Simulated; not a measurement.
# Ag2Zn, PBE: a self-consistent calculation at fixed positions

Program: an electronic-structure code (development build), plane waves with its own PAW datasets. The cell is a crystal's, with a point defect. It was generated, and needn't be a real material.

## Input

Lengths are in Å, energies in eV and positions fractional. Keys for the starting density, mixing and convergence are left out.

```yaml
crystal:
  lattice:
    - [6.309246, 3.1e-05, -3.3e-05]
    - [1.5e-05, 3.154731, -1.1e-05]
    - [-1.7e-05, -1.1e-05, 3.154643]
  atoms:
    - { symbol: Ag, position: [0.987918, 0.993476, 0.009998] }
    - { symbol: Ag, position: [0.518191, 0.011642, 0.982928] }
    - { symbol: Zn, position: [0.241175, 0.490723, 0.504849] }
kpoints:
  mp_grid: { grid: [3, 6, 6], shift: [0.0, 0.0, 0.0] }
magnetization:
  spin_polarized: false
scf:
  occupations: { method: fermi_dirac }
  lower_state_search: "off"
hamiltonian:
  pseudopotentials: { kind: paw }
  xc: pbe
basis:
  ecutwfc: 420
```

## Result

- Free energy: -18499.6369 eV per cell, -6166.5456 eV per atom (its zero depends on the PAW datasets)
- Energy extrapolated to zero smearing: -18499.6247 eV per cell
- Valence electrons: 50
- k-points at the start of the run: 56
- Spin: not polarised

Electrons near each atom are the smooth valence density's integral over a sphere (radii in Å: Ag 1.40, Zn 1.40). The spheres may overlap, only waves up to 11 Å⁻¹ are summed, and the values aren't ionic charges.

| Atom | Electrons |
|---|---|
| Ag 1 | 17.97 |
| Ag 2 | 17.91 |
| Zn 3 | 11.19 |

Long-wave Fourier components of the smooth valence density, as its integral over the cell times exp(-iG·r), in electrons:

| h k l | d, Å | Re | Im |
|---|---|---|---|
| 1 0 0 | 6.309 | 0.66 | -7.60 |
| 0 1 0 | 3.155 | 17.4 | -0.93 |
| 0 0 1 | 3.155 | 17.4 | 0.84 |
| 2 0 0 | 3.155 | 17.1 | -1.95 |
| 1 1 0 | 2.822 | -0.80 | 11.6 |
| 1 -1 0 | 2.822 | 0.02 | 8.94 |
| 1 0 -1 | 2.822 | -0.53 | 12.3 |
| 1 0 1 | 2.822 | -0.21 | 8.27 |
| 0 1 -1 | 2.231 | 25.9 | -0.11 |
| 2 1 0 | 2.231 | 25.4 | 0.15 |
| 0 1 1 | 2.231 | 26.1 | 0.31 |
| 2 -1 0 | 2.231 | 26.0 | -0.06 |
| 2 0 -1 | 2.231 | 25.3 | -0.14 |
| 2 0 1 | 2.231 | 26.0 | 0.25 |

This state isn't known to be the ground state.
